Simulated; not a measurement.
# Ir3Zr3Si3, ωPBEh: a self-consistent calculation at fixed positions

Program: an electronic-structure code (development build), plane waves with its own PAW datasets. The cell is a known structure type with other elements put in, at an estimated volume. It was generated, and needn't be a real material.

## Input

Lengths are in Å, energies in eV and positions fractional. Keys for the starting density, mixing and convergence are left out.

```yaml
crystal:
  lattice:
    - [3.358089, 5.81638, 0.0]
    - [-3.358089, 5.81638, 0.0]
    - [0.0, 0.0, 3.689486]
  atoms:
    - { symbol: Ir, position: [0.248, 0.752, 0.0] }
    - { symbol: Ir, position: [0.752, 0.0, 0.0] }
    - { symbol: Ir, position: [0.0, 0.248, 0.0] }
    - { symbol: Zr, position: [0.58, 0.42, 0.5] }
    - { symbol: Zr, position: [0.42, 0.0, 0.5] }
    - { symbol: Zr, position: [0.0, 0.58, 0.5] }
    - { symbol: Si, position: [0.0, 0.0, 0.5] }
    - { symbol: Si, position: [0.3333, 0.3334, 0.0] }
    - { symbol: Si, position: [0.6667, 0.6666, 0.0] }
kpoints:
  mp_grid: { grid: [2, 2, 3], shift: [0, 0, 0] }
magnetization:
  spin_polarized: false
scf:
  occupations: { method: fermi_dirac }
hamiltonian:
  pseudopotentials: { kind: paw }
  xc: wpbeh
basis:
  ecutwfc: 420
```

## Result

The hybrid ran on the mesh above. Its free energy and density were then corrected to a 3×3×5 mesh, by adding the change that a PBE run showed between the two meshes.

- Free energy: -50253.3948 eV per cell, -5583.7105 eV per atom (its zero depends on the PAW datasets)
- Valence electrons: 99
- k-points at the start of the run: 6
- Spin: not polarised

Electrons near each atom are the smooth valence density's integral over a sphere (radii in Å: Ir 1.40, Zr 1.40, Si 1.40). The spheres may overlap, only waves up to 11 Å⁻¹ are summed, and the values aren't ionic charges.

| Atom | Electrons |
|---|---|
| Ir 1 | 16.18 |
| Ir 2 | 16.18 |
| Ir 3 | 16.18 |
| Zr 4 | 10.06 |
| Zr 5 | 10.06 |
| Zr 6 | 10.06 |
| Si 7 | 4.07 |
| Si 8 | 3.86 |
| Si 9 | 3.86 |

Long-wave Fourier components of the smooth valence density, as the integral over the cell of the density times exp(-iG·r), in electrons:

| h k l | d, Å | Re | Im |
|---|---|---|---|
| 0 1 0 | 5.816 | 7.67 | 0.00 |
| 1 0 0 | 5.816 | 7.67 | 0.00 |
| 1 1 0 | 5.816 | 7.67 | 0.00 |
| 0 0 1 | 3.689 | 15.3 | 0.00 |
| 1 -1 0 | 3.358 | -14.5 | 9.89 |
| 1 2 0 | 3.358 | -14.5 | 9.89 |
| 2 1 0 | 3.358 | -14.5 | -9.89 |
| 0 1 1 | 3.115 | 12.8 | 0.00 |
| 0 1 -1 | 3.115 | 12.8 | 0.00 |
| 1 0 1 | 3.115 | 12.8 | 0.00 |
| 1 0 -1 | 3.115 | 12.8 | 0.00 |
| 1 1 1 | 3.115 | 12.8 | 0.00 |
| 1 1 -1 | 3.115 | 12.8 | 0.00 |
| 0 2 0 | 2.908 | 1.87 | 0.00 |

This state isn't known to be the ground state.
